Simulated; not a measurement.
# Ga3Mg3La3, PBE: a self-consistent calculation at fixed positions

Program: an electronic-structure code (development build), plane waves with its own PAW datasets. The cell matches entry 7222781 of the Crystallography Open Database, at 0.995 times its volume per atom.

## Input

Lengths are in Å, energies in eV and positions fractional. Keys for the starting density, mixing and convergence are left out.

```yaml
crystal:
  lattice:
    - [7.59013, 0.0, 0.0]
    - [-3.795065, 6.573251, 0.0]
    - [0.0, 0.0, 4.588824]
  atoms:
    - { symbol: Ga, position: [0.3333, 0.6667, 0.5] }
    - { symbol: Ga, position: [0.6667, 0.3333, 0.5] }
    - { symbol: Ga, position: [0.0, 0.0, 0.0] }
    - { symbol: Mg, position: [0.2415, 0.0, 0.5] }
    - { symbol: Mg, position: [0.7585, 0.7585, 0.5] }
    - { symbol: Mg, position: [0.0, 0.2415, 0.5] }
    - { symbol: La, position: [0.57829, 0.0, 0.0] }
    - { symbol: La, position: [0.42171, 0.42171, 0.0] }
    - { symbol: La, position: [0.0, 0.57829, 0.0] }
kpoints:
  mp_grid: { grid: [3, 3, 4], shift: [0.0, 0.0, 0.5] }
magnetization:
  spin_polarized: false
scf:
  occupations: { method: fermi_dirac }
  lower_state_search: "off"
hamiltonian:
  pseudopotentials: { kind: paw }
  xc: pbe
basis:
  ecutwfc: 420
```

## Result

- Free energy: -35875.2013 eV per cell, -3986.1335 eV per atom (its zero depends on the PAW datasets)
- Energy extrapolated to zero smearing: -35875.1432 eV per cell
- Valence electrons: 102
- k-points at the start of the run: 8
- Spin: not polarised

Electrons near each atom are the smooth valence density's integral over a sphere (radii in Å: Ga 1.40, Mg 1.40, La 1.40). The spheres may overlap, only waves up to 11 Å⁻¹ are summed, and the values aren't ionic charges.

| Atom | Electrons |
|---|---|
| Ga 1 | 12.07 |
| Ga 2 | 12.07 |
| Ga 3 | 12.03 |
| Mg 4 | 8.94 |
| Mg 5 | 8.94 |
| Mg 6 | 8.94 |
| La 7 | 8.23 |
| La 8 | 8.23 |
| La 9 | 8.23 |

Long-wave Fourier components of the smooth valence density, as its integral over the cell times exp(-iG·r), in electrons:

| h k l | d, Å | Re | Im |
|---|---|---|---|
| 0 1 0 | 6.573 | 3.41 | 0.00 |
| 1 0 0 | 6.573 | 3.41 | 0.00 |
| 1 -1 0 | 6.573 | 3.40 | 0.00 |
| 0 0 1 | 4.589 | -15.6 | 0.00 |
| 1 1 0 | 3.795 | 17.2 | -4.84 |
| 1 -2 0 | 3.795 | 17.2 | -4.84 |
| 2 -1 0 | 3.795 | 17.2 | 4.84 |
| 0 1 1 | 3.763 | 7.57 | 0.00 |
| 0 1 -1 | 3.763 | 7.57 | 0.00 |
| 1 0 1 | 3.763 | 7.57 | 0.00 |
| 1 0 -1 | 3.763 | 7.57 | 0.00 |
| 1 -1 1 | 3.763 | 7.58 | 0.00 |
| 1 -1 -1 | 3.763 | 7.58 | 0.00 |
| 0 2 0 | 3.287 | 2.28 | 0.00 |

This state isn't known to be the ground state.
